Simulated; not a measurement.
# CdFe2Sb2, a composed functional: a self-consistent calculation at fixed positions

Program: an electronic-structure code (development build), plane waves with its own PAW datasets. The cell is a known structure type with other elements put in, at an estimated volume. It was generated, and needn't be a real material.

## Input

Lengths are in Å, energies in eV and positions fractional. Keys for the starting density, mixing and convergence are left out.

```yaml
crystal:
  lattice:
    - [0.0, 3.834957, 0.0]
    - [3.834957, 0.0, 0.0]
    - [1.917478, 1.917478, -6.98439]
  atoms:
    - { symbol: Cd, position: [0.0, 0.0, 0.0] }
    - { symbol: Fe, position: [0.75, 0.25, 0.5] }
    - { symbol: Fe, position: [0.25, 0.75, 0.5] }
    - { symbol: Sb, position: [0.37, 0.37, 0.26] }
    - { symbol: Sb, position: [0.63, 0.63, 0.74] }
kpoints:
  mp_grid: { grid: [5, 5, 3], shift: [0.0, 0.0, 0.5] }
magnetization:
  spin_polarized: false
scf:
  occupations: { method: fermi_dirac }
  lower_state_search: "off"
hamiltonian:
  pseudopotentials: { kind: paw }
  xc: { exchange: { slater: 0.84, pbe: 0.16 }, correlation: lda }
basis:
  ecutwfc: 420
```

## Result

- Free energy: -29752.4486 eV per cell, -5950.4897 eV per atom (its zero depends on the PAW datasets)
- Energy extrapolated to zero smearing: -29752.3188 eV per cell
- Valence electrons: 82
- k-points at the start of the run: 24
- Spin: not polarised

Electrons near each atom are the smooth valence density's integral over a sphere (radii in Å: Cd 1.40, Fe 1.40, Sb 1.40). The spheres may overlap, only waves up to 11 Å⁻¹ are summed, and the values aren't ionic charges.

| Atom | Electrons |
|---|---|
| Cd 1 | 18.64 |
| Fe 2 | 15.83 |
| Fe 3 | 15.83 |
| Sb 4 | 13.30 |
| Sb 5 | 13.30 |

Long-wave Fourier components of the smooth valence density, as its integral over the cell times exp(-iG·r), in electrons:

| h k l | d, Å | Re | Im |
|---|---|---|---|
| 0 0 1 | 6.984 | -13.2 | 0.00 |
| 0 1 0 | 3.698 | 1.02 | 0.00 |
| 1 0 0 | 3.698 | 1.02 | 0.00 |
| 0 1 1 | 3.698 | 1.02 | 0.00 |
| 1 0 1 | 3.698 | 1.02 | 0.00 |
| 0 0 2 | 3.492 | 19.8 | 0.00 |
| 0 1 2 | 2.960 | 26.8 | 0.00 |
| 0 1 -1 | 2.960 | 26.8 | 0.00 |
| 1 0 2 | 2.960 | 26.8 | 0.00 |
| 1 0 -1 | 2.960 | 26.8 | 0.00 |
| 1 1 1 | 2.712 | 7.27 | 0.00 |
| 1 -1 0 | 2.712 | 7.26 | 0.00 |
| 1 1 0 | 2.528 | 31.3 | 0.00 |
| 1 1 2 | 2.528 | 31.3 | 0.00 |

This state isn't known to be the ground state.
